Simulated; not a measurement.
# Ag2Al2S4, PBEsol with spin-orbit coupling: a self-consistent calculation at fixed positions

Program: an electronic-structure code (development build), plane waves with its own PAW datasets. The cell is strained, with displaced atoms. It was generated, and needn't be a real material.

## Input

Lengths are in Å, energies in eV and positions fractional. Keys for the starting density, mixing and convergence are left out.

```yaml
crystal:
  lattice:
    - [0.016997, 5.527766, 7.0e-05]
    - [5.530126, 0.016997, 0.075411]
    - [2.705632, 2.772319, -4.881936]
  atoms:
    - { symbol: Ag, position: [0.99608, 0.018485, 0.992851] }
    - { symbol: Ag, position: [0.743712, 0.263922, 0.50175] }
    - { symbol: Al, position: [0.497496, 0.483805, 0.000844] }
    - { symbol: Al, position: [0.244546, 0.752406, 0.492041] }
    - { symbol: S, position: [0.379548, 0.408082, 0.755897] }
    - { symbol: S, position: [0.558383, 0.12903, 0.259255] }
    - { symbol: S, position: [0.897476, 0.820348, 0.724784] }
    - { symbol: S, position: [0.191917, 0.612756, 0.252768] }
kpoints:
  mp_grid: { grid: [4, 4, 4], shift: [0.5, 0.0, 0.5] }
magnetization:
  noncollinear: true
  spin_orbit: true
scf:
  occupations: { method: gaussian, width: 0.0684 }
hamiltonian:
  pseudopotentials: { kind: paw_fr }
  xc: pbesol
basis:
  ecutwfc: 420
```

## Result

- Free energy: -19642.1904 eV per cell, -2455.2738 eV per atom (its zero depends on the PAW datasets)
- Energy extrapolated to zero smearing: -19642.1904 eV per cell
- Valence electrons: 68
- k-points at the start of the run: 32
- Spin: spinor wavefunctions, with every site's spin moment under 0.01 μB

Electrons near each atom are the smooth valence density's integral over a sphere (radii in Å: Ag 1.40, Al 1.40, S 1.32). The spheres may overlap, only waves up to 11 Å⁻¹ are summed, and the values aren't ionic charges.

| Atom | Electrons |
|---|---|
| Ag 1 | 18.08 |
| Ag 2 | 18.18 |
| Al 3 | 3.09 |
| Al 4 | 3.21 |
| S 5 | 5.69 |
| S 6 | 5.66 |
| S 7 | 5.63 |
| S 8 | 5.66 |

Long-wave Fourier components of the smooth valence density, as the integral over the cell of the density times exp(-iG·r), in electrons:

| h k l | d, Å | Re | Im |
|---|---|---|---|
| 0 0 1 | 4.918 | -0.89 | 0.76 |
| 0 1 0 | 4.877 | 10.9 | -15.2 |
| 1 0 1 | 4.819 | 12.1 | -11.1 |
| 1 0 0 | 4.819 | 11.7 | 11.9 |
| 0 1 1 | 4.764 | 13.6 | 11.0 |
| 1 1 1 | 3.921 | -0.05 | -0.17 |
| 1 -1 0 | 3.897 | 0.29 | -0.88 |
| 1 1 0 | 3.095 | 26.8 | 9.02 |
| 1 -1 1 | 3.084 | 27.3 | 14.3 |
| 1 1 2 | 3.037 | 26.7 | -10.8 |
| 1 -1 -1 | 3.026 | 25.2 | -6.53 |
| 0 1 -1 | 2.855 | 13.3 | 10.2 |
| 1 0 2 | 2.820 | 13.4 | 13.8 |
| 1 0 -1 | 2.820 | 13.2 | -13.8 |

This state isn't known to be the ground state.
